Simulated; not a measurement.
# S8Rb2La4Cu2, PBE: a self-consistent calculation at fixed positions

Program: an electronic-structure code (development build), plane waves with its own PAW datasets. The cell is a known structure type with other elements put in, then strained and with its atoms displaced. It was generated, and needn't be a real material.

## Input

Lengths are in Å, energies in eV and positions fractional. Keys for the starting density, mixing and convergence are left out.

```yaml
crystal:
  lattice:
    - [4.244136, 0.001536, 0.001665]
    - [2.119438, -7.252503, -0.000777]
    - [-0.005703, -0.003221, -14.534188]
  atoms:
    - { symbol: S, position: [0.997087, 0.027813, 0.001251] }
    - { symbol: S, position: [0.062788, 0.997426, 0.499663] }
    - { symbol: Rb, position: [0.055941, 0.805586, 0.761057] }
    - { symbol: Rb, position: [0.803905, 0.201789, 0.25421] }
    - { symbol: La, position: [0.371577, 0.251112, 0.953512] }
    - { symbol: La, position: [0.665324, 0.714156, 0.441184] }
    - { symbol: La, position: [0.64099, 0.738466, 0.044757] }
    - { symbol: La, position: [0.377173, 0.265458, 0.537199] }
    - { symbol: S, position: [0.263372, 0.470355, 0.404834] }
    - { symbol: S, position: [0.735962, 0.504453, 0.886314] }
    - { symbol: S, position: [0.774075, 0.496647, 0.616186] }
    - { symbol: S, position: [0.278997, 0.457681, 0.124664] }
    - { symbol: S, position: [0.410702, 0.140981, 0.743175] }
    - { symbol: S, position: [0.541388, 0.838083, 0.257621] }
    - { symbol: Cu, position: [0.799627, 0.301137, 0.763602], spin: 1.0 }
    - { symbol: Cu, position: [0.163723, 0.672374, 0.248339], spin: 1.0 }
kpoints:
  mp_grid: { grid: [5, 3, 2], shift: [0.0, 0.0, 0.5] }
magnetization:
  spin_polarized: true
scf:
  occupations: { method: gaussian, width: 0.0164 }
hamiltonian:
  pseudopotentials: { kind: paw }
  xc: pbe
basis:
  ecutwfc: 420
```

## Result

- Free energy: -52026.6796 eV per cell, -3251.6675 eV per atom (its zero depends on the PAW datasets)
- Energy extrapolated to zero smearing: -52026.6796 eV per cell
- Valence electrons: 148
- k-points at the start of the run: 15
- Spin: collinear, with every site's spin moment under 0.01 μB

Electrons near each atom are the smooth valence density's integral over a sphere (radii in Å: S 1.32, Rb 1.40, La 1.40, Cu 1.40). The spheres may overlap, only waves up to 11 Å⁻¹ are summed, and the values aren't ionic charges.

| Atom | Electrons |
|---|---|
| S 1 | 5.39 |
| S 2 | 5.33 |
| Rb 3 | 7.47 |
| Rb 4 | 7.47 |
| La 5 | 8.19 |
| La 6 | 8.17 |
| La 7 | 8.09 |
| La 8 | 8.30 |
| S 9 | 5.55 |
| S 10 | 5.37 |
| S 11 | 5.31 |
| S 12 | 5.32 |
| S 13 | 5.31 |
| S 14 | 5.35 |
| Cu 15 | 18.47 |
| Cu 16 | 18.44 |

Long-wave Fourier components of the smooth valence density, as its integral over the cell times exp(-iG·r), in electrons:

| h k l | d, Å | Re | Im |
|---|---|---|---|
| 0 0 1 | 14.534 | 1.07 | -1.00 |
| 0 0 2 | 7.267 | -18.2 | 5.79 |
| 0 1 0 | 7.253 | -17.1 | -4.38 |
| 0 1 1 | 6.491 | 36.9 | 2.57 |
| 0 1 -1 | 6.489 | -33.6 | -4.92 |
| 0 1 2 | 5.135 | 8.67 | -2.23 |
| 0 1 -2 | 5.133 | 6.63 | -1.11 |
| 0 0 3 | 4.845 | -5.88 | -1.15 |
| 1 0 0 | 4.074 | 4.99 | 3.59 |
| 1 1 0 | 4.073 | 14.0 | 5.49 |
| 0 1 3 | 4.029 | -4.24 | 1.46 |
| 0 1 -3 | 4.028 | 12.6 | 6.25 |
| 1 0 -1 | 3.924 | 23.5 | 1.55 |
| 1 1 -1 | 3.922 | -18.1 | -3.26 |

This state isn't known to be the ground state.
